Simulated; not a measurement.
# O7Be4Te, a composed functional: a self-consistent calculation at fixed positions

Program: an electronic-structure code (development build), plane waves with its own PAW datasets. The cell matches entry 2106455 of the Crystallography Open Database, at 1.006 times its volume per atom.

## Input

Lengths are in Å, energies in eV and positions fractional. Keys for the starting density, mixing and convergence are left out.

```yaml
crystal:
  lattice:
    - [0.0, 3.796004, 3.796004]
    - [3.796004, 0.0, 3.796004]
    - [3.796004, 3.796004, 0.0]
  atoms:
    - { symbol: O, position: [0.75, 0.75, 0.75] }
    - { symbol: O, position: [0.7468, 0.2532, 0.2532] }
    - { symbol: O, position: [0.7468, 0.2532, 0.7468] }
    - { symbol: O, position: [0.2532, 0.7468, 0.7468] }
    - { symbol: O, position: [0.2532, 0.7468, 0.2532] }
    - { symbol: O, position: [0.7468, 0.7468, 0.2532] }
    - { symbol: O, position: [0.2532, 0.2532, 0.7468] }
    - { symbol: Be, position: [0.627, 0.627, 0.627] }
    - { symbol: Be, position: [0.119, 0.627, 0.627] }
    - { symbol: Be, position: [0.627, 0.627, 0.119] }
    - { symbol: Be, position: [0.627, 0.119, 0.627] }
    - { symbol: Te, position: [0.0, 0.0, 0.0] }
kpoints:
  mp_grid: { grid: [4, 4, 4], shift: [0.0, 0.0, 0.0] }
magnetization:
  spin_polarized: false
scf:
  occupations: { method: fermi_dirac, width: 0.0279 }
  lower_state_search: "off"
hamiltonian:
  pseudopotentials: { kind: paw }
  xc: { exchange: r2scan, correlation: pbe }
basis:
  ecutwfc: 500
```

## Result

- Free energy: -11359.0587 eV per cell, -946.5882 eV per atom (its zero depends on the PAW datasets)
- Energy extrapolated to zero smearing: -11359.0587 eV per cell
- Valence electrons: 66
- k-points at the start of the run: 8
- Spin: not polarised

Electrons near each atom are the smooth valence density's integral over a sphere (radii in Å: O 0.95, Be 1.31, Te 1.40). The spheres may overlap, only waves up to 11 Å⁻¹ are summed, and the values aren't ionic charges.

| Atom | Electrons |
|---|---|
| O 1 | 6.02 |
| O 2 | 5.93 |
| O 3 | 5.93 |
| O 4 | 5.93 |
| O 5 | 5.93 |
| O 6 | 5.93 |
| O 7 | 5.93 |
| Be 8 | 4.52 |
| Be 9 | 4.52 |
| Be 10 | 4.52 |
| Be 11 | 4.52 |
| Te 12 | 15.25 |

Long-wave Fourier components of the smooth valence density, as the integral over the cell of the density times exp(-iG·r), in electrons:

| h k l | d, Å | Re | Im |
|---|---|---|---|
| 0 0 1 | 4.383 | 9.67 | 6.71 |
| 0 1 0 | 4.383 | 9.67 | 6.71 |
| 1 0 0 | 4.383 | 9.67 | 6.71 |
| 1 1 1 | 4.383 | 9.67 | -6.71 |
| 0 1 1 | 3.796 | 15.6 | 0.00 |
| 1 0 1 | 3.796 | 15.6 | 0.00 |
| 1 1 0 | 3.796 | 15.6 | 0.00 |
| 0 1 -1 | 2.684 | 3.99 | 0.00 |
| 1 0 -1 | 2.684 | 3.99 | 0.00 |
| 1 1 2 | 2.684 | 3.99 | 0.00 |
| 1 2 1 | 2.684 | 3.99 | 0.00 |
| 1 -1 0 | 2.684 | 3.99 | 0.00 |
| 2 1 1 | 2.684 | 3.99 | 0.00 |
| 0 1 2 | 2.289 | 7.61 | -3.47 |

This state isn't known to be the ground state.
